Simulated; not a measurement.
# Au2Cl6Cs2, a composed functional: a self-consistent calculation at fixed positions

Program: an electronic-structure code (development build), plane waves with its own PAW datasets. The cell is a known structure type with other elements put in, then strained and with its atoms displaced. It was generated, and needn't be a real material.

## Input

Lengths are in Å, energies in eV and positions fractional. Keys for the starting density, mixing and convergence are left out.

```yaml
crystal:
  lattice:
    - [-0.025146, 7.615941, 0.015436]
    - [7.651451, -0.025146, -0.010953]
    - [3.821134, 3.784149, -5.576606]
  atoms:
    - { symbol: Au, position: [0.028037, 0.02264, 0.986984] }
    - { symbol: Au, position: [0.502804, 0.494814, 0.993327] }
    - { symbol: Cl, position: [0.204223, 0.201165, 0.021031] }
    - { symbol: Cl, position: [0.220093, 0.793789, 0.992096] }
    - { symbol: Cl, position: [0.78833, 0.766651, 0.991285] }
    - { symbol: Cl, position: [0.78592, 0.238692, 0.981602] }
    - { symbol: Cl, position: [0.682142, 0.71544, 0.572583] }
    - { symbol: Cl, position: [0.275196, 0.296268, 0.428972] }
    - { symbol: Cs, position: [0.761162, 0.242715, 0.50431] }
    - { symbol: Cs, position: [0.23826, 0.735785, 0.497108] }
kpoints:
  mp_grid: { grid: [3, 3, 3], shift: [0.0, 0.5, 0.0] }
magnetization:
  spin_polarized: false
scf:
  occupations: { method: gaussian, width: 0.1053 }
  lower_state_search: "off"
hamiltonian:
  pseudopotentials: { kind: paw }
  xc:
    exchange: { pbe: { weight: 1.0, kappa: 1.211, mu: 0.1805 } }
    correlation: { pbe: { weight: 1.0, beta: 0.0578 } }
basis:
  ecutwfc: 420
```

## Result

- Free energy: -43935.1093 eV per cell, -4393.5109 eV per atom (its zero depends on the PAW datasets)
- Energy extrapolated to zero smearing: -43935.1093 eV per cell
- Valence electrons: 98
- k-points at the start of the run: 14
- Spin: not polarised

Electrons near each atom are the smooth valence density's integral over a sphere (radii in Å: Au 1.40, Cl 1.28, Cs 1.40). The spheres may overlap, only waves up to 11 Å⁻¹ are summed, and the values aren't ionic charges.

| Atom | Electrons |
|---|---|
| Au 1 | 18.00 |
| Au 2 | 17.70 |
| Cl 3 | 6.42 |
| Cl 4 | 6.23 |
| Cl 5 | 6.13 |
| Cl 6 | 6.16 |
| Cl 7 | 6.22 |
| Cl 8 | 6.19 |
| Cs 9 | 6.68 |
| Cs 10 | 6.69 |

Long-wave Fourier components of the smooth valence density, as the integral over the cell of the density times exp(-iG·r), in electrons:

| h k l | d, Å | Re | Im |
|---|---|---|---|
| 0 1 1 | 6.319 | 1.96 | -2.03 |
| 1 0 0 | 6.302 | 2.78 | -2.99 |
| 0 1 0 | 6.302 | 0.92 | -2.72 |
| 1 0 1 | 6.278 | 0.80 | -2.03 |
| 0 0 1 | 5.579 | 32.4 | 2.63 |
| 1 -1 0 | 5.415 | 32.0 | -0.36 |
| 1 1 1 | 5.380 | 31.6 | -3.90 |
| 1 -1 -1 | 3.895 | 29.3 | -5.27 |
| 1 -1 1 | 3.876 | 28.9 | -4.03 |
| 1 1 0 | 3.874 | 29.0 | -6.44 |
| 1 1 2 | 3.871 | 28.0 | -1.01 |
| 0 2 1 | 3.826 | 28.1 | -1.23 |
| 2 0 1 | 3.808 | 27.7 | -1.64 |
| 0 1 2 | 3.349 | 6.43 | -1.39 |

This state isn't known to be the ground state.
